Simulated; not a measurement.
# CrSb, r2SCAN +U: a self-consistent calculation at fixed positions

Program: an electronic-structure code (development build), plane waves with its own PAW datasets. The cell is a known structure type with other elements put in, at an estimated volume. It was generated, and needn't be a real material.

## Input

Lengths are in Å, energies in eV and positions fractional. Keys for the starting density, mixing and convergence are left out.

```yaml
crystal:
  lattice:
    - [0.0, 2.7901192, 2.7901192]
    - [2.7901192, 0.0, 2.7901192]
    - [2.7901192, 2.7901192, 0.0]
  atoms:
    - { symbol: Cr, position: [0.0, 0.0, 0.0], spin: 3.0 }
    - { symbol: Sb, position: [0.5, 0.5, 0.5] }
kpoints:
  mp_grid: { grid: [6, 6, 6], shift: [0.0, 0.0, 0.0] }
magnetization:
  spin_polarized: true
scf:
  occupations: { method: fermi_dirac, width: 0.0736 }
hamiltonian:
  pseudopotentials: { kind: paw }
  xc: r2scan
  hubbard:
    projectors: all-electron-ortho-atomic
    sites: [{ species: Cr, l: d, u_eff: 4.55 }]
basis:
  ecutwfc: 500
```

## Result

- Free energy: -9879.8522 eV per cell, -4939.9261 eV per atom (its zero depends on the PAW datasets)
- Energy extrapolated to zero smearing: -9879.8436 eV per cell
- Valence electrons: 29
- k-points at the start of the run: 16
- Spin: collinear
- Total spin moment of the cell: about 3.5 μB

Electrons near each atom are the smooth valence density's integral over a sphere (radii in Å: Cr 1.40, Sb 1.40). The spheres may overlap, only waves up to 11 Å⁻¹ are summed, and the values aren't ionic charges. The spin moments are the program's own, from other spheres that don't overlap.

| Atom | Electrons | Spin moment, μB |
|---|---|---|
| Cr 1 | 13.12 | 3.91 |
| Sb 2 | 13.24 | -0.40 |

Eigenvalues of the Hubbard occupation matrices (spin up; spin down):

- Cr 1 3d: 0.83 0.83 0.98 0.98 0.98; 0.03 0.03 0.03 0.12 0.12

Long-wave Fourier components of the smooth valence density, as the integral over the cell of the density times exp(-iG·r), in electrons:

| h k l | d, Å | Re | Im |
|---|---|---|---|
| 0 0 1 | 3.222 | 0.43 | 0.00 |
| 0 1 0 | 3.222 | 0.43 | 0.00 |
| 1 0 0 | 3.222 | 0.43 | 0.00 |
| 1 1 1 | 3.222 | 0.43 | 0.00 |
| 0 1 1 | 2.790 | 17.3 | 0.00 |
| 1 0 1 | 2.790 | 17.3 | 0.00 |
| 1 1 0 | 2.790 | 17.3 | 0.00 |
| 0 1 -1 | 1.973 | 12.4 | 0.00 |
| 1 0 -1 | 1.973 | 12.4 | 0.00 |
| 1 1 2 | 1.973 | 12.4 | 0.00 |
| 1 2 1 | 1.973 | 12.4 | 0.00 |
| 1 -1 0 | 1.973 | 12.4 | 0.00 |
| 2 1 1 | 1.973 | 12.4 | 0.00 |
| 0 1 2 | 1.683 | 0.82 | 0.00 |

This state isn't known to be the ground state.
